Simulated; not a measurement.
# Cs4Si2As4, a composed functional: a self-consistent calculation at fixed positions

Program: an electronic-structure code (development build), plane waves with its own PAW datasets. The cell matches entry 1008523 of the Crystallography Open Database, at 1.014 times its volume per atom.

## Input

Lengths are in Å, energies in eV and positions fractional. Keys for the starting density, mixing and convergence are left out.

```yaml
crystal:
  lattice:
    - [-7.24581633, 3.80298616, 3.22482779]
    - [7.24581633, -3.80298616, 3.22482779]
    - [7.24581633, 3.80298616, -3.22482779]
  atoms:
    - { symbol: Cs, position: [0.3356, 0.3529, 0.6885] }
    - { symbol: Cs, position: [0.6644, 0.6471, 0.3115] }
    - { symbol: Cs, position: [0.1644, 0.8529, 0.0173] }
    - { symbol: Cs, position: [0.8356, 0.1471, 0.9827] }
    - { symbol: Si, position: [0.25, 0.75, 0.5] }
    - { symbol: Si, position: [0.75, 0.25, 0.5] }
    - { symbol: As, position: [0.3458, 0.091, 0.4368] }
    - { symbol: As, position: [0.6542, 0.909, 0.5632] }
    - { symbol: As, position: [0.1542, 0.591, 0.7452] }
    - { symbol: As, position: [0.8458, 0.409, 0.2548] }
kpoints:
  mp_grid: { grid: [4, 3, 3], shift: [0.0, 0.5, 0.5] }
magnetization:
  spin_polarized: false
scf:
  occupations: { method: fermi_dirac, width: 0.0333 }
  lower_state_search: "off"
hamiltonian:
  pseudopotentials: { kind: paw }
  xc: { exchange: { slater: 0.19, rpbe: 0.81 }, correlation: lda }
basis:
  ecutwfc: 420
```

## Result

- Free energy: -43588.0035 eV per cell, -4358.8004 eV per atom (its zero depends on the PAW datasets)
- Energy extrapolated to zero smearing: -43588.0035 eV per cell
- Valence electrons: 104
- k-points at the start of the run: 19
- Spin: not polarised

Electrons near each atom are the smooth valence density's integral over a sphere (radii in Å: Cs 1.40, Si 1.40, As 1.40). The spheres may overlap, only waves up to 11 Å⁻¹ are summed, and the values aren't ionic charges.

| Atom | Electrons |
|---|---|
| Cs 1 | 6.72 |
| Cs 2 | 6.72 |
| Cs 3 | 6.72 |
| Cs 4 | 6.72 |
| Si 5 | 3.50 |
| Si 6 | 3.50 |
| As 7 | 14.22 |
| As 8 | 14.22 |
| As 9 | 14.22 |
| As 10 | 14.22 |

Long-wave Fourier components of the smooth valence density, as its integral over the cell times exp(-iG·r), in electrons:

| h k l | d, Å | Re | Im |
|---|---|---|---|
| 1 -1 -1 | 7.246 | 21.8 | 0.00 |
| 0 0 1 | 6.735 | -24.0 | 0.00 |
| 1 -1 0 | 6.735 | -24.0 | 0.00 |
| 2 -2 -1 | 4.078 | -8.87 | 0.00 |
| 1 -1 -2 | 4.078 | -8.87 | 0.00 |
| 1 0 -2 | 4.070 | -20.4 | 0.00 |
| 2 -1 -1 | 4.070 | 20.4 | 0.00 |
| 0 1 1 | 4.070 | -20.4 | 0.00 |
| 1 -2 0 | 4.070 | 20.4 | 0.00 |
| 1 -1 1 | 3.803 | -21.6 | 0.00 |
| 2 -2 -2 | 3.623 | -40.7 | 0.00 |
| 0 0 2 | 3.367 | -2.05 | 0.00 |
| 2 -2 0 | 3.367 | -2.05 | 0.00 |
| 1 1 -1 | 3.225 | 54.3 | 0.00 |

This state isn't known to be the ground state.
